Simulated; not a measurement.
# Cr4Te4, r2SCAN: a self-consistent calculation at fixed positions

Program: an electronic-structure code (development build), plane waves with its own PAW datasets. The cell is a slab in vacuum. It was generated, and needn't be a real material.

## Input

Lengths are in Å, energies in eV and positions fractional. Keys for the starting density, mixing and convergence are left out.

```yaml
crystal:
  lattice:
    - [3.76615, 0.0, 0.0]
    - [0.031224, 5.748934, 0.0]
    - [0.0, 0.0, 13.688043]
  atoms:
    - { symbol: Cr, position: [0.581075, 0.97851, 0.198143] }
    - { symbol: Cr, position: [0.177755, 0.9655, 0.429785] }
    - { symbol: Cr, position: [0.63706, 0.523646, 0.193261] }
    - { symbol: Cr, position: [0.163346, 0.48021, 0.438399] }
    - { symbol: Te, position: [0.621043, 0.264876, 0.035944] }
    - { symbol: Te, position: [0.127827, 0.261886, 0.276149] }
    - { symbol: Te, position: [0.05298, 0.744343, 0.120568] }
    - { symbol: Te, position: [0.660745, 0.698304, 0.350568] }
kpoints:
  mp_grid: { grid: [5, 3, 1], shift: [0.5, 0.0, 0.0] }
magnetization:
  spin_polarized: false
scf:
  occupations: { method: fermi_dirac, width: 0.0809 }
  lower_state_search: "off"
hamiltonian:
  pseudopotentials: { kind: paw }
  xc: r2scan
basis:
  ecutwfc: 500
```

## Result

- Free energy: -41500.0321 eV per cell, -5187.5040 eV per atom (its zero depends on the PAW datasets)
- Energy extrapolated to zero smearing: -41499.8296 eV per cell
- Valence electrons: 120
- k-points at the start of the run: 8
- Spin: not polarised

Electrons near each atom are the smooth valence density's integral over a sphere (radii in Å: Cr 1.40, Te 1.40). The spheres may overlap, only waves up to 11 Å⁻¹ are summed, and the values aren't ionic charges.

| Atom | Electrons |
|---|---|
| Cr 1 | 13.58 |
| Cr 2 | 13.05 |
| Cr 3 | 14.07 |
| Cr 4 | 13.25 |
| Te 5 | 14.06 |
| Te 6 | 14.36 |
| Te 7 | 14.45 |
| Te 8 | 14.50 |

Long-wave Fourier components of the smooth valence density, as its integral over the cell times exp(-iG·r), in electrons:

| h k l | d, Å | Re | Im |
|---|---|---|---|
| 0 0 1 | 13.688 | -1.13 | -78.7 |
| 0 0 2 | 6.844 | -6.74 | 0.50 |
| 0 1 0 | 5.749 | -7.24 | 3.96 |
| 0 1 1 | 5.300 | 8.23 | -3.89 |
| 0 1 -1 | 5.300 | -5.84 | -12.6 |
| 0 0 3 | 4.563 | -7.85 | -20.2 |
| 0 1 2 | 4.402 | 0.48 | -6.16 |
| 0 1 -2 | 4.402 | -1.34 | -2.37 |
| 1 0 0 | 3.766 | -1.92 | 0.23 |
| 1 0 1 | 3.631 | -8.58 | 24.7 |
| 1 0 -1 | 3.631 | -16.3 | 18.7 |
| 0 1 3 | 3.574 | 11.5 | -11.5 |
| 0 1 -3 | 3.574 | -15.6 | -15.1 |
| 0 0 4 | 3.422 | -2.05 | 18.5 |

This state isn't known to be the ground state.
